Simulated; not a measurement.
# F2S2Ho2, PBE: a self-consistent calculation at fixed positions

Program: an electronic-structure code (development build), plane waves with its own PAW datasets. The cell matches entry 1532171 of the Crystallography Open Database, at 1.040 times its volume per atom.

## Input

Lengths are in Å, energies in eV and positions fractional. Keys for the starting density, mixing and convergence are left out.

```yaml
crystal:
  lattice:
    - [3.8137849, 0.0, 0.0]
    - [0.0, 3.8137849, 0.0]
    - [0.0, 0.0, 6.90792659]
  atoms:
    - { symbol: F, position: [0.75, 0.25, 0.0] }
    - { symbol: F, position: [0.25, 0.75, 0.0] }
    - { symbol: S, position: [0.25, 0.25, 0.6448] }
    - { symbol: S, position: [0.75, 0.75, 0.3552] }
    - { symbol: Ho, position: [0.25, 0.25, 0.22861] }
    - { symbol: Ho, position: [0.75, 0.75, 0.77139] }
kpoints:
  mp_grid: { grid: [5, 5, 3], shift: [0.5, 0.5, 0.0] }
magnetization:
  spin_polarized: true
scf:
  occupations: { method: fermi_dirac, width: 0.0508 }
hamiltonian:
  pseudopotentials: { kind: paw }
  xc: pbe
basis:
  ecutwfc: 420
```

## Result

- Free energy: -26070.9189 eV per cell, -4345.1531 eV per atom (its zero depends on the PAW datasets)
- Energy extrapolated to zero smearing: -26070.9172 eV per cell
- Valence electrons: 68
- k-points at the start of the run: 38 (the crystal's symmetry wasn't imposed)
- Spin: collinear
- Total spin moment of the cell: about 0.0 μB

Electrons near each atom are the smooth valence density's integral over a sphere (radii in Å: F 0.96, S 1.32, Ho 1.40). The spheres may overlap, only waves up to 11 Å⁻¹ are summed, and the values aren't ionic charges. The spin moments are the program's own, from other spheres that don't overlap.

| Atom | Electrons | Spin moment, μB |
|---|---|---|
| F 1 | 6.72 | 0.00 |
| F 2 | 6.72 | 0.00 |
| S 3 | 5.40 | 0.03 |
| S 4 | 5.40 | -0.03 |
| Ho 5 | 18.70 | -3.80 |
| Ho 6 | 18.70 | 3.80 |

Long-wave Fourier components of the smooth valence density, as its integral over the cell times exp(-iG·r), in electrons:

| h k l | d, Å | Re | Im |
|---|---|---|---|
| 0 0 1 | 6.908 | 12.0 | 0.00 |
| 0 0 2 | 3.454 | -18.3 | 0.00 |
| 0 1 1 | 3.339 | -23.4 | 0.00 |
| 0 1 -1 | 3.339 | 23.4 | 0.00 |
| 1 0 1 | 3.339 | -23.4 | 0.00 |
| 1 0 -1 | 3.339 | 23.4 | 0.00 |
| 1 1 0 | 2.697 | -18.9 | 0.00 |
| 1 -1 0 | 2.697 | 18.9 | 0.00 |
| 0 1 2 | 2.560 | -10.0 | 0.00 |
| 0 1 -2 | 2.560 | 10.0 | 0.00 |
| 1 0 2 | 2.560 | -10.0 | 0.00 |
| 1 0 -2 | 2.560 | 10.0 | 0.00 |
| 1 1 1 | 2.512 | 8.93 | 0.00 |
| 1 1 -1 | 2.512 | 8.93 | 0.00 |

This state isn't known to be the ground state. An open f shell has many self-consistent states, and a run often ends in a higher one.
